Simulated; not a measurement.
# Cu2P2O8, PBE +U: a self-consistent calculation at fixed positions

Program: an electronic-structure code (development build), plane waves with its own PAW datasets. The cell is a known structure type with other elements put in, at an estimated volume. It was generated, and needn't be a real material.

## Input

Lengths are in Å, energies in eV and positions fractional. Keys for the starting density, mixing and convergence are left out.

```yaml
crystal:
  lattice:
    - [-3.23887131, 3.23887131, 2.9320466]
    - [3.23887131, -3.23887131, 2.9320466]
    - [3.23887131, 3.23887131, -2.9320466]
  atoms:
    - { symbol: Cu, position: [0.875, 0.125, 0.75] }
    - { symbol: Cu, position: [0.125, 0.875, 0.25] }
    - { symbol: P, position: [0.375, 0.625, 0.75] }
    - { symbol: P, position: [0.625, 0.375, 0.25] }
    - { symbol: O, position: [0.26119, 0.19533, 0.06586] }
    - { symbol: O, position: [0.19533, 0.62947, 0.93414] }
    - { symbol: O, position: [0.62947, 0.19533, 0.43414] }
    - { symbol: O, position: [0.19533, 0.26119, 0.56586] }
    - { symbol: O, position: [0.73881, 0.80467, 0.93414] }
    - { symbol: O, position: [0.80467, 0.73881, 0.43414] }
    - { symbol: O, position: [0.37053, 0.80467, 0.56586] }
    - { symbol: O, position: [0.80467, 0.37053, 0.06586] }
  symmetry: { detect: false, time_reversal: true }
kpoints:
  mp_grid: { grid: [4, 4, 4], shift: [0.0, 0.0, 0.0] }
magnetization:
  spin_polarized: true
scf:
  occupations: { method: fermi_dirac }
  lower_state_search: "off"
hamiltonian:
  pseudopotentials: { kind: paw }
  xc: pbe
  hubbard:
    projectors: all-electron-ortho-atomic
    sites: [{ species: Cu, l: d, u: 3.66, j: 0.59 }]
basis:
  ecutwfc: 420
```

## Result

- Free energy: -19293.2183 eV per cell, -1607.7682 eV per atom (its zero depends on the PAW datasets)
- Energy extrapolated to zero smearing: -19293.1247 eV per cell
- Valence electrons: 96
- k-points at the start of the run: 36
- Spin: collinear
- Total spin moment of the cell: about -3.7 μB

Electrons near each atom are the smooth valence density's integral over a sphere (radii in Å: Cu 1.40, P 1.39, O 0.95). The spheres may overlap, only waves up to 11 Å⁻¹ are summed, and the values aren't ionic charges. The spin moments are the program's own, from other spheres that don't overlap.

| Atom | Electrons | Spin moment, μB |
|---|---|---|
| Cu 1 | 18.53 | -0.74 |
| Cu 2 | 18.53 | -0.74 |
| P 3 | 8.66 | 0.00 |
| P 4 | 8.66 | 0.00 |
| O 5 | 5.77 | -0.22 |
| O 6 | 5.77 | -0.22 |
| O 7 | 5.77 | -0.22 |
| O 8 | 5.77 | -0.22 |
| O 9 | 5.77 | -0.22 |
| O 10 | 5.77 | -0.22 |
| O 11 | 5.77 | -0.22 |
| O 12 | 5.77 | -0.22 |

Long-wave Fourier components of the smooth valence density, as its integral over the cell times exp(-iG·r), in electrons:

| h k l | d, Å | Re | Im |
|---|---|---|---|
| 0 1 0 | 4.347 | 18.3 | 0.00 |
| 0 1 -1 | 4.347 | -18.3 | 0.00 |
| 1 0 0 | 4.347 | 18.3 | 0.00 |
| 1 0 -1 | 4.347 | 18.3 | 0.00 |
| 1 -1 1 | 3.239 | -39.1 | 0.00 |
| 1 -1 -1 | 3.239 | 39.1 | 0.00 |
| 0 1 1 | 2.597 | 7.78 | 0.00 |
| 0 1 -2 | 2.597 | -7.78 | 0.00 |
| 1 0 1 | 2.597 | -7.78 | 0.00 |
| 1 0 -2 | 2.597 | -7.78 | 0.00 |
| 1 -2 0 | 2.597 | -7.78 | 0.00 |
| 1 -2 1 | 2.597 | -7.78 | 0.00 |
| 2 -1 0 | 2.597 | -7.78 | 0.00 |
| 2 -1 -1 | 2.597 | 7.78 | 0.00 |

This state isn't known to be the ground state.
